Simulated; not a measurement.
# Yb4Ge4Mn4, PBE: a self-consistent calculation at fixed positions

Program: an electronic-structure code (development build), plane waves with its own PAW datasets. The cell is strained, with displaced atoms. It was generated, and needn't be a real material.

## Input

Lengths are in Å, energies in eV and positions fractional. Keys for the starting density, mixing and convergence are left out.

```yaml
crystal:
  lattice:
    - [7.228937, 0.001019, -0.000207]
    - [0.000602, 4.27314, -0.001974]
    - [-0.000229, -0.003682, 7.975783]
  atoms:
    - { symbol: Yb, position: [0.015261, 0.270266, 0.669737] }
    - { symbol: Yb, position: [0.524398, 0.786329, 0.221998] }
    - { symbol: Yb, position: [0.501026, 0.287659, 0.817047] }
    - { symbol: Yb, position: [0.011147, 0.74619, 0.300098] }
    - { symbol: Ge, position: [0.375675, 0.205142, 0.402832] }
    - { symbol: Ge, position: [0.188518, 0.747692, 0.923928] }
    - { symbol: Ge, position: [0.769462, 0.275001, 0.107234] }
    - { symbol: Ge, position: [0.714801, 0.862514, 0.617819] }
    - { symbol: Mn, position: [0.1024, 0.258253, 0.06274] }
    - { symbol: Mn, position: [0.354484, 0.773834, 0.556608] }
    - { symbol: Mn, position: [0.663009, 0.237342, 0.425787] }
    - { symbol: Mn, position: [0.869236, 0.77688, 0.93852] }
kpoints:
  mp_grid: { grid: [3, 4, 3], shift: [0.5, 0.5, 0.5] }
magnetization:
  spin_polarized: false
scf:
  occupations: { method: fermi_dirac }
  lower_state_search: "off"
hamiltonian:
  pseudopotentials: { kind: paw }
  xc: pbe
basis:
  ecutwfc: 420
```

## Result

- Free energy: -87954.0524 eV per cell, -7329.5044 eV per atom (its zero depends on the PAW datasets)
- Energy extrapolated to zero smearing: -87953.5379 eV per cell
- Valence electrons: 212
- k-points at the start of the run: 18
- Spin: not polarised

Electrons near each atom are the smooth valence density's integral over a sphere (radii in Å: Yb 1.40, Ge 1.40, Mn 1.40). The spheres may overlap, only waves up to 11 Å⁻¹ are summed, and the values aren't ionic charges.

| Atom | Electrons |
|---|---|
| Yb 1 | 22.01 |
| Yb 2 | 22.20 |
| Yb 3 | 21.99 |
| Yb 4 | 22.03 |
| Ge 5 | 13.55 |
| Ge 6 | 13.14 |
| Ge 7 | 13.17 |
| Ge 8 | 13.13 |
| Mn 9 | 14.49 |
| Mn 10 | 14.47 |
| Mn 11 | 14.92 |
| Mn 12 | 14.46 |

Long-wave Fourier components of the smooth valence density, as its integral over the cell times exp(-iG·r), in electrons:

| h k l | d, Å | Re | Im |
|---|---|---|---|
| 0 0 1 | 7.976 | -2.94 | -5.70 |
| 1 0 0 | 7.229 | -0.61 | 6.99 |
| 1 0 -1 | 5.356 | 12.5 | -2.62 |
| 1 0 1 | 5.356 | 23.0 | 4.77 |
| 0 1 0 | 4.273 | 9.96 | -2.22 |
| 0 0 2 | 3.988 | -8.48 | 2.05 |
| 0 1 -1 | 3.768 | -36.4 | 6.64 |
| 0 1 1 | 3.765 | 15.8 | -2.38 |
| 1 1 0 | 3.679 | -1.26 | 11.5 |
| 1 -1 0 | 3.678 | -13.1 | -0.93 |
| 2 0 0 | 3.615 | 37.7 | -9.16 |
| 1 0 -2 | 3.492 | -3.66 | 10.3 |
| 1 0 2 | 3.492 | 18.8 | -21.4 |
| 1 1 -1 | 3.342 | 9.11 | 0.46 |

This state isn't known to be the ground state.
